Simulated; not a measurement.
# YIn2As2, PBE: a self-consistent calculation at fixed positions

Program: an electronic-structure code (development build), plane waves with its own PAW datasets. The cell is a known structure type with other elements put in, then strained and with its atoms displaced. It was generated, and needn't be a real material.

## Input

Lengths are in Å, energies in eV and positions fractional. Keys for the starting density, mixing and convergence are left out.

```yaml
crystal:
  lattice:
    - [2.069387, 3.491356, 0.009311]
    - [-2.115191, 3.517802, -0.022778]
    - [0.082291, -2.352626, 8.806312]
  atoms:
    - { symbol: "Y", position: [0.540657, 0.408264, 0.491395] }
    - { symbol: In, position: [0.718576, 0.747331, 0.128962] }
    - { symbol: In, position: [0.275069, 0.217574, 0.85705] }
    - { symbol: As, position: [0.177076, 0.025963, 0.294943] }
    - { symbol: As, position: [0.892744, 0.833228, 0.683123] }
kpoints:
  mp_grid: { grid: [5, 5, 2], shift: [0.0, 0.0, 0.5] }
magnetization:
  spin_polarized: false
scf:
  occupations: { method: fermi_dirac, width: 0.0815 }
  lower_state_search: "off"
hamiltonian:
  pseudopotentials: { kind: paw }
  xc: pbe
basis:
  ecutwfc: 420
```

## Result

- Free energy: -24759.3878 eV per cell, -4951.8776 eV per atom (its zero depends on the PAW datasets)
- Energy extrapolated to zero smearing: -24759.3725 eV per cell
- Valence electrons: 67
- k-points at the start of the run: 25
- Spin: not polarised

Electrons near each atom are the smooth valence density's integral over a sphere (radii in Å: Y 1.40, In 1.40, As 1.40). The spheres may overlap, only waves up to 11 Å⁻¹ are summed, and the values aren't ionic charges.

| Atom | Electrons |
|---|---|
| Y 1 | 8.86 |
| In 2 | 11.43 |
| In 3 | 11.36 |
| As 4 | 14.22 |
| As 5 | 14.17 |

Long-wave Fourier components of the smooth valence density, as its integral over the cell times exp(-iG·r), in electrons:

| h k l | d, Å | Re | Im |
|---|---|---|---|
| 0 0 1 | 8.801 | -3.81 | -0.51 |
| 0 0 2 | 4.401 | -13.8 | -2.01 |
| 0 1 0 | 3.572 | 13.0 | 4.68 |
| 1 0 0 | 3.545 | 4.65 | -1.56 |
| 0 1 -1 | 3.498 | -1.24 | 4.28 |
| 1 1 -1 | 3.475 | 4.10 | 0.63 |
| 1 0 -1 | 3.439 | 2.21 | -4.69 |
| 1 1 0 | 3.384 | -9.34 | 0.04 |
| 1 0 1 | 3.157 | -4.39 | 2.49 |
| 0 1 1 | 3.149 | 2.12 | -3.14 |
| 1 1 -2 | 3.100 | -5.75 | 0.08 |
| 0 1 -2 | 3.003 | -38.9 | -8.72 |
| 1 0 -2 | 2.944 | -37.2 | 9.65 |
| 0 0 3 | 2.934 | -0.24 | 1.13 |

This state isn't known to be the ground state.
